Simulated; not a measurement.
# Zn2Ba2Sn2, a composed functional: a self-consistent calculation at fixed positions

Program: an electronic-structure code (development build), plane waves with its own PAW datasets. The cell is a known structure type with other elements put in, then strained and with its atoms displaced. It was generated, and needn't be a real material.

## Input

Lengths are in Å, energies in eV and positions fractional. Keys for the starting density, mixing and convergence are left out.

```yaml
crystal:
  lattice:
    - [4.554558, -0.01812, 0.031848]
    - [-2.292972, 3.925684, -0.028419]
    - [0.063676, -0.028847, 9.26445]
  atoms:
    - { symbol: Zn, position: [0.311315, 0.685709, 0.263689] }
    - { symbol: Zn, position: [0.558603, 0.342313, 0.725937] }
    - { symbol: Ba, position: [0.947745, 0.009631, 0.980209] }
    - { symbol: Ba, position: [0.983583, 0.939632, 0.529989] }
    - { symbol: Sn, position: [0.286479, 0.589956, 0.769562] }
    - { symbol: Sn, position: [0.755485, 0.345715, 0.23413] }
kpoints:
  mp_grid: { grid: [5, 5, 2], shift: [0.0, 0.5, 0.5] }
magnetization:
  spin_polarized: false
scf:
  occupations: { method: fermi_dirac }
  lower_state_search: "off"
hamiltonian:
  pseudopotentials: { kind: paw }
  xc: { exchange: r2scan, correlation: pbe }
basis:
  ecutwfc: 500
```

## Result

- Free energy: -30653.9769 eV per cell, -5108.9961 eV per atom (its zero depends on the PAW datasets)
- Energy extrapolated to zero smearing: -30653.9528 eV per cell
- Valence electrons: 72
- k-points at the start of the run: 25
- Spin: not polarised

Electrons near each atom are the smooth valence density's integral over a sphere (radii in Å: Zn 1.40, Ba 1.40, Sn 1.40). The spheres may overlap, only waves up to 11 Å⁻¹ are summed, and the values aren't ionic charges.

| Atom | Electrons |
|---|---|
| Zn 1 | 11.44 |
| Zn 2 | 11.72 |
| Ba 3 | 7.46 |
| Ba 4 | 7.44 |
| Sn 5 | 12.76 |
| Sn 6 | 12.53 |

Long-wave Fourier components of the smooth valence density, as the integral over the cell of the density times exp(-iG·r), in electrons:

| h k l | d, Å | Re | Im |
|---|---|---|---|
| 0 0 1 | 9.264 | 0.30 | 2.57 |
| 0 0 2 | 4.632 | -29.6 | -1.53 |
| 1 -1 0 | 3.951 | -6.87 | 2.11 |
| 1 0 0 | 3.924 | -4.58 | -3.02 |
| 0 1 0 | 3.917 | -13.4 | -0.52 |
| 1 -1 1 | 3.654 | 0.40 | 19.1 |
| 1 0 1 | 3.624 | 7.83 | -5.16 |
| 0 1 -1 | 3.615 | -3.07 | 1.03 |
| 1 -1 -1 | 3.614 | -2.52 | -10.3 |
| 1 0 -1 | 3.602 | -5.37 | 7.22 |
| 0 1 1 | 3.599 | 2.90 | -4.29 |
| 0 0 3 | 3.088 | 0.84 | 3.97 |
| 1 -1 2 | 3.029 | 12.9 | -2.10 |
| 1 0 2 | 3.007 | 24.2 | 6.82 |

This state isn't known to be the ground state.
